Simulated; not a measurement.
# PbKCs2F6, PBE: a self-consistent calculation at fixed positions

Program: an electronic-structure code (development build), plane waves with its own PAW datasets. The cell is a known structure type with other elements put in, then strained and with its atoms displaced. It was generated, and needn't be a real material.

## Input

Lengths are in Å, energies in eV and positions fractional. Keys for the starting density, mixing and convergence are left out.

```yaml
crystal:
  lattice:
    - [0.018825, 4.390072, 4.462668]
    - [4.434571, -0.02913, 4.510623]
    - [4.395343, 4.398799, 0.010098]
  atoms:
    - { symbol: Pb, position: [0.984969, 0.003476, 0.015284] }
    - { symbol: K, position: [0.500366, 0.518438, 0.502195] }
    - { symbol: Cs, position: [0.223109, 0.244796, 0.26458] }
    - { symbol: Cs, position: [0.793968, 0.72475, 0.742249] }
    - { symbol: F, position: [0.800488, 0.22825, 0.225787] }
    - { symbol: F, position: [0.207294, 0.755568, 0.245186] }
    - { symbol: F, position: [0.239998, 0.75922, 0.747214] }
    - { symbol: F, position: [0.745612, 0.229979, 0.793136] }
    - { symbol: F, position: [0.216592, 0.190039, 0.77833] }
    - { symbol: F, position: [0.7996, 0.764252, 0.191413] }
kpoints:
  mp_grid: { grid: [4, 4, 4], shift: [0.5, 0.0, 0.0] }
magnetization:
  spin_polarized: false
scf:
  occupations: { method: fermi_dirac }
  lower_state_search: "off"
hamiltonian:
  pseudopotentials: { kind: paw }
  xc: pbe
basis:
  ecutwfc: 420
```

## Result

- Free energy: -29639.4566 eV per cell, -2963.9457 eV per atom (its zero depends on the PAW datasets)
- Energy extrapolated to zero smearing: -29639.4005 eV per cell
- Valence electrons: 83
- k-points at the start of the run: 32
- Spin: not polarised

Electrons near each atom are the smooth valence density's integral over a sphere (radii in Å: Pb 1.40, K 1.40, Cs 1.40, F 0.96). The spheres may overlap, only waves up to 11 Å⁻¹ are summed, and the values aren't ionic charges.

| Atom | Electrons |
|---|---|
| Pb 1 | 13.05 |
| K 2 | 8.08 |
| Cs 3 | 6.72 |
| Cs 4 | 6.73 |
| F 5 | 6.80 |
| F 6 | 6.77 |
| F 7 | 6.74 |
| F 8 | 6.76 |
| F 9 | 6.81 |
| F 10 | 6.80 |

Long-wave Fourier components of the smooth valence density, as its integral over the cell times exp(-iG·r), in electrons:

| h k l | d, Å | Re | Im |
|---|---|---|---|
| 0 1 0 | 5.162 | 8.28 | 1.10 |
| 1 1 1 | 5.117 | 7.60 | 1.45 |
| 0 0 1 | 5.101 | 9.11 | -0.68 |
| 1 0 0 | 5.088 | 13.6 | 0.60 |
| 1 1 0 | 4.481 | 20.3 | -0.18 |
| 1 0 1 | 4.409 | 19.4 | 0.35 |
| 0 1 1 | 4.405 | 18.7 | -2.27 |
| 1 2 1 | 3.162 | 9.85 | -3.25 |
| 0 1 -1 | 3.156 | 10.2 | -2.02 |
| 2 1 1 | 3.130 | 9.77 | -5.50 |
| 1 -1 0 | 3.123 | 8.47 | -0.97 |
| 1 0 -1 | 3.121 | 9.70 | 8.03 |
| 1 1 2 | 3.109 | 8.26 | 1.07 |
| 1 2 0 | 2.711 | -4.48 | -0.15 |

This state isn't known to be the ground state.
